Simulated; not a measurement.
# Ca4S8Si2, r2SCAN: a self-consistent calculation at fixed positions

Program: an electronic-structure code (development build), plane waves with its own PAW datasets. The cell is a known structure type with other elements put in, then strained and with its atoms displaced. It was generated, and needn't be a real material.

## Input

Lengths are in Å, energies in eV and positions fractional. Keys for the starting density, mixing and convergence are left out.

```yaml
crystal:
  lattice:
    - [6.395343, -0.004587, 0.02256]
    - [-0.004642, 6.375222, 0.027145]
    - [-2.523893, 0.033922, 7.519087]
  atoms:
    - { symbol: Ca, position: [0.780651, 0.253599, 0.471905] }
    - { symbol: Ca, position: [0.214547, 0.750272, 0.543889] }
    - { symbol: S, position: [0.995838, 0.983868, 0.22971] }
    - { symbol: S, position: [0.012157, 0.507117, 0.75538] }
    - { symbol: S, position: [0.981313, 0.000559, 0.754046] }
    - { symbol: S, position: [0.982586, 0.507878, 0.247093] }
    - { symbol: S, position: [0.419916, 0.248234, 0.131658] }
    - { symbol: S, position: [0.587407, 0.74693, 0.872488] }
    - { symbol: Ca, position: [0.732684, 0.243428, 0.932301] }
    - { symbol: Ca, position: [0.288149, 0.758883, 0.088813] }
    - { symbol: S, position: [0.398031, 0.253348, 0.563202] }
    - { symbol: S, position: [0.624248, 0.751075, 0.439227] }
    - { symbol: Si, position: [0.211977, 0.267112, 0.288506] }
    - { symbol: Si, position: [0.774043, 0.764597, 0.702574] }
kpoints:
  mp_grid: { grid: [3, 3, 3], shift: [0.5, 0.0, 0.5] }
magnetization:
  spin_polarized: false
scf:
  occupations: { method: fermi_dirac }
  lower_state_search: "off"
hamiltonian:
  pseudopotentials: { kind: paw }
  xc: r2scan
basis:
  ecutwfc: 500
```

## Result

- Free energy: -15834.4236 eV per cell, -1131.0303 eV per atom (its zero depends on the PAW datasets)
- Energy extrapolated to zero smearing: -15834.4236 eV per cell
- Valence electrons: 96
- k-points at the start of the run: 14
- Spin: not polarised

Electrons near each atom are the smooth valence density's integral over a sphere (radii in Å: Ca 1.40, S 1.32, Si 1.40). The spheres may overlap, only waves up to 11 Å⁻¹ are summed, and the values aren't ionic charges.

| Atom | Electrons |
|---|---|
| Ca 1 | 8.42 |
| Ca 2 | 8.38 |
| S 3 | 5.45 |
| S 4 | 5.48 |
| S 5 | 5.67 |
| S 6 | 5.53 |
| S 7 | 5.48 |
| S 8 | 5.51 |
| Ca 9 | 8.30 |
| Ca 10 | 8.28 |
| S 11 | 5.47 |
| S 12 | 5.56 |
| Si 13 | 4.14 |
| Si 14 | 4.62 |

Long-wave Fourier components of the smooth valence density, as its integral over the cell times exp(-iG·r), in electrons:

| h k l | d, Å | Re | Im |
|---|---|---|---|
| 0 0 1 | 7.528 | -4.92 | -0.15 |
| 0 1 0 | 6.375 | 0.46 | 0.95 |
| 1 0 0 | 6.070 | 5.42 | 1.91 |
| 1 0 -1 | 5.679 | 5.84 | -0.65 |
| 0 1 1 | 4.886 | -2.23 | -0.08 |
| 0 1 -1 | 4.845 | 4.76 | -0.51 |
| 1 1 0 | 4.399 | 14.3 | 1.04 |
| 1 -1 0 | 4.393 | -14.5 | 0.23 |
| 1 -1 -1 | 4.252 | 0.73 | 0.82 |
| 1 1 -1 | 4.230 | 2.88 | -1.41 |
| 1 0 1 | 4.132 | -10.7 | 0.57 |
| 1 0 -2 | 3.775 | 4.14 | 1.69 |
| 0 0 2 | 3.764 | 6.44 | -2.98 |
| 1 1 1 | 3.476 | 0.79 | -0.90 |

This state isn't known to be the ground state.
